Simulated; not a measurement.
# Pr8Si6, a composed functional: a self-consistent calculation at fixed positions

Program: an electronic-structure code (development build), plane waves with its own PAW datasets. The cell is a known structure type with other elements put in, then strained and with its atoms displaced. It was generated, and needn't be a real material.

## Input

Lengths are in Å, energies in eV and positions fractional. Keys for the starting density, mixing and convergence are left out.

```yaml
crystal:
  lattice:
    - [-4.514302, 4.507538, 4.510582]
    - [4.501657, -4.510003, 4.500401]
    - [4.525247, 4.520947, -4.513047]
  atoms:
    - { symbol: Pr, position: [0.160588, 0.151329, 0.170323] }
    - { symbol: Pr, position: [0.835055, 0.498681, 0.979872] }
    - { symbol: Pr, position: [0.470326, 0.950174, 0.337998] }
    - { symbol: Pr, position: [0.009468, 0.887916, 0.482934] }
    - { symbol: Pr, position: [0.338647, 0.498008, 0.011184] }
    - { symbol: Pr, position: [0.623477, 0.620424, 0.669418] }
    - { symbol: Pr, position: [0.979452, 0.35219, 0.487837] }
    - { symbol: Pr, position: [0.505976, 0.996596, 0.852005] }
    - { symbol: Si, position: [0.225329, 0.594862, 0.357106] }
    - { symbol: Si, position: [0.368876, 0.255406, 0.604197] }
    - { symbol: Si, position: [0.728208, 0.861435, 0.107814] }
    - { symbol: Si, position: [0.115664, 0.769555, 0.863668] }
    - { symbol: Si, position: [0.615284, 0.363173, 0.247754] }
    - { symbol: Si, position: [0.884641, 0.114844, 0.760866] }
kpoints:
  mp_grid: { grid: [3, 3, 3], shift: [0.5, 0.5, 0.5] }
magnetization:
  spin_polarized: false
scf:
  occupations: { method: gaussian, width: 0.013 }
  lower_state_search: "off"
hamiltonian:
  pseudopotentials: { kind: paw }
  xc:
    exchange: { pbe: { weight: 1.0, kappa: 0.514, mu: 0.2443 } }
    correlation: { pbe: { weight: 1.0, beta: 0.0476 } }
basis:
  ecutwfc: 420
```

## Result

- Free energy: -59496.4613 eV per cell, -4249.7472 eV per atom (its zero depends on the PAW datasets)
- Energy extrapolated to zero smearing: -59496.4566 eV per cell
- Valence electrons: 128
- k-points at the start of the run: 14
- Spin: not polarised

Electrons near each atom are the smooth valence density's integral over a sphere (radii in Å: Pr 1.40, Si 1.40). The spheres may overlap, only waves up to 11 Å⁻¹ are summed, and the values aren't ionic charges.

| Atom | Electrons |
|---|---|
| Pr 1 | 10.49 |
| Pr 2 | 10.46 |
| Pr 3 | 10.46 |
| Pr 4 | 10.44 |
| Pr 5 | 10.46 |
| Pr 6 | 10.54 |
| Pr 7 | 10.44 |
| Pr 8 | 10.44 |
| Si 9 | 3.30 |
| Si 10 | 3.43 |
| Si 11 | 3.33 |
| Si 12 | 3.19 |
| Si 13 | 3.20 |
| Si 14 | 3.19 |

Long-wave Fourier components of the smooth valence density, as its integral over the cell times exp(-iG·r), in electrons:

| h k l | d, Å | Re | Im |
|---|---|---|---|
| 0 0 1 | 6.391 | 1.03 | -2.06 |
| 1 0 -1 | 6.386 | 2.61 | 4.69 |
| 0 1 -1 | 6.380 | -2.22 | 5.14 |
| 1 0 0 | 6.376 | -1.76 | -2.47 |
| 1 -1 0 | 6.376 | 1.54 | 1.22 |
| 0 1 0 | 6.368 | -0.34 | 0.00 |
| 1 -1 1 | 4.514 | 0.97 | -0.37 |
| 1 -1 -1 | 4.513 | -2.45 | -0.34 |
| 1 1 -1 | 4.505 | -3.85 | 2.01 |
| 1 0 -2 | 3.691 | 18.2 | 4.44 |
| 0 1 -2 | 3.690 | -11.0 | -11.4 |
| 1 1 -2 | 3.687 | 10.6 | 13.0 |
| 1 0 1 | 3.685 | -20.0 | -7.25 |
| 2 -1 -1 | 3.684 | 17.1 | -5.86 |

This state isn't known to be the ground state.
